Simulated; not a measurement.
# Ba2Sb2Li2, PBE: a self-consistent calculation at fixed positions

Program: an electronic-structure code (development build), plane waves with its own PAW datasets. The cell is strained, with displaced atoms. It was generated, and needn't be a real material.

## Input

Lengths are in Å, energies in eV and positions fractional. Keys for the starting density, mixing and convergence are left out.

```yaml
crystal:
  lattice:
    - [4.995895, -0.008737, 0.029003]
    - [-2.505514, 4.316771, -0.020491]
    - [0.053373, -0.012727, 9.174859]
  atoms:
    - { symbol: Ba, position: [0.991037, 0.995469, 0.005409] }
    - { symbol: Ba, position: [0.996107, 0.997623, 0.495516] }
    - { symbol: Sb, position: [0.664193, 0.336455, 0.255434] }
    - { symbol: Sb, position: [0.315806, 0.657086, 0.747] }
    - { symbol: Li, position: [0.33815, 0.649529, 0.252178] }
    - { symbol: Li, position: [0.670418, 0.322155, 0.749519] }
kpoints:
  mp_grid: { grid: [4, 4, 2], shift: [0.5, 0.5, 0.5] }
magnetization:
  spin_polarized: false
scf:
  occupations: { method: fermi_dirac }
  lower_state_search: "off"
hamiltonian:
  pseudopotentials: { kind: paw }
  xc: pbe
basis:
  ecutwfc: 420
```

## Result

- Free energy: -25283.1863 eV per cell, -4213.8644 eV per atom (its zero depends on the PAW datasets)
- Energy extrapolated to zero smearing: -25283.1858 eV per cell
- Valence electrons: 56
- k-points at the start of the run: 16
- Spin: not polarised

Electrons near each atom are the smooth valence density's integral over a sphere (radii in Å: Ba 1.40, Sb 1.40, Li 1.40). The spheres may overlap, only waves up to 11 Å⁻¹ are summed, and the values aren't ionic charges.

| Atom | Electrons |
|---|---|
| Ba 1 | 7.34 |
| Ba 2 | 7.35 |
| Sb 3 | 13.17 |
| Sb 4 | 13.15 |
| Li 5 | 2.60 |
| Li 6 | 2.59 |

Long-wave Fourier components of the smooth valence density, as the integral over the cell of the density times exp(-iG·r), in electrons:

| h k l | d, Å | Re | Im |
|---|---|---|---|
| 0 0 1 | 9.174 | -0.81 | -0.51 |
| 0 0 2 | 4.587 | -16.3 | 0.34 |
| 1 -1 0 | 4.329 | -2.48 | -0.05 |
| 1 0 0 | 4.316 | -1.50 | -0.15 |
| 0 1 0 | 4.312 | -3.31 | -0.21 |
| 1 -1 1 | 3.933 | -14.8 | -1.32 |
| 1 0 1 | 3.919 | 16.0 | 1.05 |
| 0 1 -1 | 3.907 | 15.1 | 0.56 |
| 0 1 1 | 3.899 | -14.4 | -0.17 |
| 1 -1 -1 | 3.898 | 15.3 | 1.76 |
| 1 0 -1 | 3.893 | -15.3 | -0.95 |
| 1 -1 2 | 3.167 | 19.5 | 0.17 |
| 1 0 2 | 3.157 | 17.0 | 0.54 |
| 0 1 -2 | 3.146 | 18.4 | 0.73 |

This state isn't known to be the ground state.
